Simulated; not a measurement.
# U2N2, PBE: a self-consistent calculation at fixed positions

Program: an electronic-structure code (development build), plane waves with its own PAW datasets. The cell is a known structure type with other elements put in, at an estimated volume. It was generated, and needn't be a real material.

## Input

Lengths are in Å, energies in eV and positions fractional. Keys for the starting density, mixing and convergence are left out.

```yaml
crystal:
  lattice:
    - [4.95307771, 2.47653886, 2.47653886]
    - [2.47653886, 4.95307771, 2.47653886]
    - [2.47653886, 2.47653886, 4.95307771]
  atoms:
    - { symbol: U, position: [0.0, 0.0, 0.0], spin: 3.0 }
    - { symbol: U, position: [0.5, 0.5, 0.5], spin: 3.0 }
    - { symbol: "N", position: [0.25, 0.25, 0.25] }
    - { symbol: "N", position: [0.75, 0.75, 0.75] }
kpoints:
  mp_grid: { grid: [6, 6, 6], shift: [0.0, 0.0, 0.0] }
magnetization:
  spin_polarized: true
scf:
  occupations: { method: fermi_dirac, width: 0.0128 }
hamiltonian:
  pseudopotentials: { kind: paw }
  xc: pbe
basis:
  ecutwfc: 420
```

## Result

- Free energy: -28954.1164 eV per cell, -7238.5291 eV per atom (its zero depends on the PAW datasets)
- Energy extrapolated to zero smearing: -28954.1145 eV per cell
- Valence electrons: 38
- k-points at the start of the run: 32
- Spin: collinear
- Total spin moment of the cell: about 3.3 μB

Electrons near each atom are the smooth valence density's integral over a sphere (radii in Å: U 1.40, N 1.02). The spheres may overlap, only waves up to 11 Å⁻¹ are summed, and the values aren't ionic charges. The spin moments are the program's own, from other spheres that don't overlap.

| Atom | Electrons | Spin moment, μB |
|---|---|---|
| U 1 | 11.01 | 1.34 |
| U 2 | 11.01 | 1.34 |
| N 3 | 4.88 | -0.09 |
| N 4 | 4.88 | -0.09 |

Long-wave Fourier components of the smooth valence density, as the integral over the cell of the density times exp(-iG·r), in electrons:

| h k l | d, Å | Re | Im |
|---|---|---|---|
| 2 2 2 | 2.860 | 3.44 | 0.00 |
| 0 1 1 | 2.860 | 3.44 | 0.00 |
| 1 0 1 | 2.860 | 3.44 | 0.00 |
| 1 1 0 | 2.860 | 3.44 | 0.00 |
| 1 1 2 | 2.477 | 13.1 | 0.00 |
| 1 2 1 | 2.477 | 13.1 | 0.00 |
| 2 1 1 | 2.477 | 13.1 | 0.00 |
| 2 3 3 | 1.751 | 5.25 | 0.00 |
| 3 2 3 | 1.751 | 5.25 | 0.00 |
| 3 3 2 | 1.751 | 5.25 | 0.00 |
| 0 1 -1 | 1.751 | 5.25 | 0.00 |
| 1 0 -1 | 1.751 | 5.25 | 0.00 |
| 1 -1 0 | 1.751 | 5.25 | 0.00 |
| 3 3 4 | 1.493 | -1.48 | 0.00 |

This state isn't known to be the ground state. An open f shell has many self-consistent states, and a run often ends in a higher one.
